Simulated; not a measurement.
# As4Be2, PBE with spin-orbit coupling: a self-consistent calculation at fixed positions

Program: an electronic-structure code (development build), plane waves with its own PAW datasets. The cell is a known structure type with other elements put in, at an estimated volume. It was generated, and needn't be a real material.

## Input

Lengths are in Å, energies in eV and positions fractional. Keys for the starting density, mixing and convergence are left out.

```yaml
crystal:
  lattice:
    - [3.602057, 0.0, 0.0]
    - [0.0, 3.602057, 0.0]
    - [0.0, 0.0, 7.3775]
  atoms:
    - { symbol: As, position: [0.0, 0.5, 0.33] }
    - { symbol: As, position: [0.5, 0.0, 0.67] }
    - { symbol: As, position: [0.0, 0.0, 0.0] }
    - { symbol: As, position: [0.5, 0.5, 0.0] }
    - { symbol: Be, position: [0.0, 0.5, 0.735] }
    - { symbol: Be, position: [0.5, 0.0, 0.265] }
kpoints:
  mp_grid: { grid: [5, 5, 3], shift: [0.5, 0.5, 0.5] }
magnetization:
  noncollinear: true
  spin_orbit: true
scf:
  occupations: { method: cold, width: 0.2476 }
hamiltonian:
  pseudopotentials: { kind: paw_fr }
  xc: pbe
basis:
  ecutwfc: 420
```

## Result

- Free energy: -19606.6176 eV per cell, -3267.7696 eV per atom (its zero depends on the PAW datasets)
- Energy extrapolated to zero smearing: -19606.6105 eV per cell
- Valence electrons: 64
- k-points at the start of the run: 12
- Spin: spinor wavefunctions, with every site's spin moment under 0.01 μB

Electrons near each atom are the smooth valence density's integral over a sphere (radii in Å: As 1.40, Be 1.31). The spheres may overlap, only waves up to 11 Å⁻¹ are summed, and the values aren't ionic charges.

| Atom | Electrons |
|---|---|
| As 1 | 13.87 |
| As 2 | 13.87 |
| As 3 | 14.25 |
| As 4 | 14.25 |
| Be 5 | 1.64 |
| Be 6 | 1.64 |

Long-wave Fourier components of the smooth valence density, as its integral over the cell times exp(-iG·r), in electrons:

| h k l | d, Å | Re | Im |
|---|---|---|---|
| 0 0 1 | 7.378 | 14.0 | 0.00 |
| 0 0 2 | 3.689 | 8.85 | 0.00 |
| 0 1 1 | 3.237 | 0.00 | 17.2 |
| 0 1 -1 | 3.237 | 0.00 | -17.2 |
| 1 0 1 | 3.237 | 0.00 | -17.2 |
| 1 0 -1 | 3.237 | 0.00 | 17.2 |
| 0 1 2 | 2.577 | 0.00 | -15.1 |
| 0 1 -2 | 2.577 | 0.00 | 15.1 |
| 1 0 2 | 2.577 | 0.00 | 15.1 |
| 1 0 -2 | 2.577 | 0.00 | -15.1 |
| 1 1 0 | 2.547 | -0.38 | 0.00 |
| 1 -1 0 | 2.547 | -0.38 | 0.00 |
| 0 0 3 | 2.459 | 34.7 | 0.00 |
| 1 1 1 | 2.408 | 25.1 | 0.00 |

This state isn't known to be the ground state.
